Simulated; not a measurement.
# Ni6P3, r2SCAN: a self-consistent calculation at fixed positions

Program: an electronic-structure code (development build), plane waves with its own PAW datasets. The cell is a known structure type with other elements put in, at an estimated volume. It was generated, and needn't be a real material.

## Input

Lengths are in Å, energies in eV and positions fractional. Keys for the starting density, mixing and convergence are left out.

```yaml
crystal:
  lattice:
    - [2.94362569, 5.09850702, 0.0]
    - [-2.94362569, 5.09850702, 0.0]
    - [0.0, 0.0, 3.44299463]
  atoms:
    - { symbol: Ni, position: [0.256, 0.744, 0.0] }
    - { symbol: Ni, position: [0.744, 0.0, 0.0] }
    - { symbol: Ni, position: [0.0, 0.256, 0.0] }
    - { symbol: Ni, position: [0.589, 0.411, 0.5] }
    - { symbol: Ni, position: [0.411, 0.0, 0.5] }
    - { symbol: Ni, position: [0.0, 0.589, 0.5] }
    - { symbol: P, position: [0.33333, 0.33334, 0.0] }
    - { symbol: P, position: [0.66667, 0.66666, 0.0] }
    - { symbol: P, position: [0.0, 0.0, 0.5] }
kpoints:
  mp_grid: { grid: [4, 4, 5], shift: [0.0, 0.0, 0.5] }
magnetization:
  spin_polarized: false
scf:
  occupations: { method: fermi_dirac }
  lower_state_search: "off"
hamiltonian:
  pseudopotentials: { kind: paw }
  xc: r2scan
basis:
  ecutwfc: 500
```

## Result

- Free energy: -37353.5134 eV per cell, -4150.3904 eV per atom (its zero depends on the PAW datasets)
- Energy extrapolated to zero smearing: -37353.4257 eV per cell
- Valence electrons: 123
- k-points at the start of the run: 12
- Spin: not polarised

Electrons near each atom are the smooth valence density's integral over a sphere (radii in Å: Ni 1.38, P 1.39). The spheres may overlap, only waves up to 11 Å⁻¹ are summed, and the values aren't ionic charges.

| Atom | Electrons |
|---|---|
| Ni 1 | 18.30 |
| Ni 2 | 18.30 |
| Ni 3 | 18.30 |
| Ni 4 | 17.78 |
| Ni 5 | 17.78 |
| Ni 6 | 17.78 |
| P 7 | 5.09 |
| P 8 | 5.09 |
| P 9 | 5.17 |

Long-wave Fourier components of the smooth valence density, as its integral over the cell times exp(-iG·r), in electrons:

| h k l | d, Å | Re | Im |
|---|---|---|---|
| 0 1 0 | 5.098 | 3.70 | 0.00 |
| 1 0 0 | 5.098 | 3.70 | 0.00 |
| 1 1 0 | 5.098 | 3.70 | 0.00 |
| 0 0 1 | 3.443 | 2.28 | 0.00 |
| 1 2 0 | 2.944 | -26.5 | 1.55 |
| 1 -1 0 | 2.944 | -26.5 | 1.55 |
| 2 1 0 | 2.944 | -26.5 | -1.55 |
| 0 1 1 | 2.853 | 18.4 | 0.00 |
| 0 1 -1 | 2.853 | 18.4 | 0.00 |
| 1 0 1 | 2.853 | 18.4 | 0.00 |
| 1 0 -1 | 2.853 | 18.4 | 0.00 |
| 1 1 1 | 2.853 | 18.4 | 0.00 |
| 1 1 -1 | 2.853 | 18.4 | 0.00 |
| 0 2 0 | 2.549 | 11.0 | 0.00 |

This state isn't known to be the ground state.
